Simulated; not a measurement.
# Gd2H4Ni2Ga2, PBE: a self-consistent calculation at fixed positions

Program: an electronic-structure code (development build), plane waves with its own PAW datasets. The cell is a stack of two films. It was generated, and needn't be a real material.

## Input

Lengths are in Å, energies in eV and positions fractional. Keys for the starting density, mixing and convergence are left out.

```yaml
crystal:
  lattice:
    - [3.697719, 0.017782, 0.007149]
    - [0.024964, 5.313924, 0.111133]
    - [0.014808, 0.163969, 7.651414]
  atoms:
    - { symbol: Gd, position: [0.266261, 0.594314, 0.133965] }
    - { symbol: Gd, position: [0.752939, 0.090844, 0.426736] }
    - { symbol: H, position: [0.717709, 0.817588, 0.157151] }
    - { symbol: H, position: [0.240966, 0.338399, 0.403162] }
    - { symbol: H, position: [0.65194, 0.320841, 0.107535] }
    - { symbol: H, position: [0.257073, 0.81829, 0.405036] }
    - { symbol: Ni, position: [0.376181, 0.277511, 0.883875] }
    - { symbol: Ni, position: [0.390964, 0.780586, 0.853485] }
    - { symbol: Ga, position: [0.363541, 0.569283, 0.621722] }
    - { symbol: Ga, position: [0.911317, 0.026368, 0.727149] }
kpoints:
  mp_grid: { grid: [5, 4, 3], shift: [0.5, 0.5, 0.5] }
magnetization:
  spin_polarized: false
scf:
  occupations: { method: fermi_dirac }
  lower_state_search: "off"
hamiltonian:
  pseudopotentials: { kind: paw }
  xc: pbe
basis:
  ecutwfc: 420
```

## Result

- Free energy: -37958.6815 eV per cell, -3795.8681 eV per atom (its zero depends on the PAW datasets)
- Energy extrapolated to zero smearing: -37957.8448 eV per cell
- Valence electrons: 102
- k-points at the start of the run: 30
- Spin: not polarised

Electrons near each atom are the smooth valence density's integral over a sphere (radii in Å: Gd 1.40, H 0.66, Ni 1.38, Ga 1.40). The spheres may overlap, only waves up to 11 Å⁻¹ are summed, and the values aren't ionic charges.

| Atom | Electrons |
|---|---|
| Gd 1 | 16.02 |
| Gd 2 | 15.96 |
| H 3 | 0.66 |
| H 4 | 0.65 |
| H 5 | 0.64 |
| H 6 | 0.64 |
| Ni 7 | 17.46 |
| Ni 8 | 17.89 |
| Ga 9 | 12.06 |
| Ga 10 | 12.28 |

Long-wave Fourier components of the smooth valence density, as its integral over the cell times exp(-iG·r), in electrons:

| h k l | d, Å | Re | Im |
|---|---|---|---|
| 0 0 1 | 7.646 | 8.72 | 23.7 |
| 0 1 0 | 5.310 | 1.33 | 3.22 |
| 0 1 1 | 4.451 | -13.3 | 13.9 |
| 0 1 -1 | 4.278 | -11.6 | -1.45 |
| 0 0 2 | 3.823 | -5.12 | 13.8 |
| 1 0 0 | 3.698 | -21.8 | -22.1 |
| 1 0 1 | 3.333 | -1.71 | -34.7 |
| 1 0 -1 | 3.324 | -23.0 | -13.5 |
| 0 1 2 | 3.167 | 11.1 | 14.0 |
| 1 1 0 | 3.048 | 28.3 | 23.8 |
| 0 1 -2 | 3.042 | -17.9 | -29.7 |
| 1 -1 0 | 3.021 | -0.36 | 33.9 |
| 1 1 1 | 2.858 | -3.40 | 2.36 |
| 1 -1 -1 | 2.830 | 3.65 | -22.4 |

This state isn't known to be the ground state.
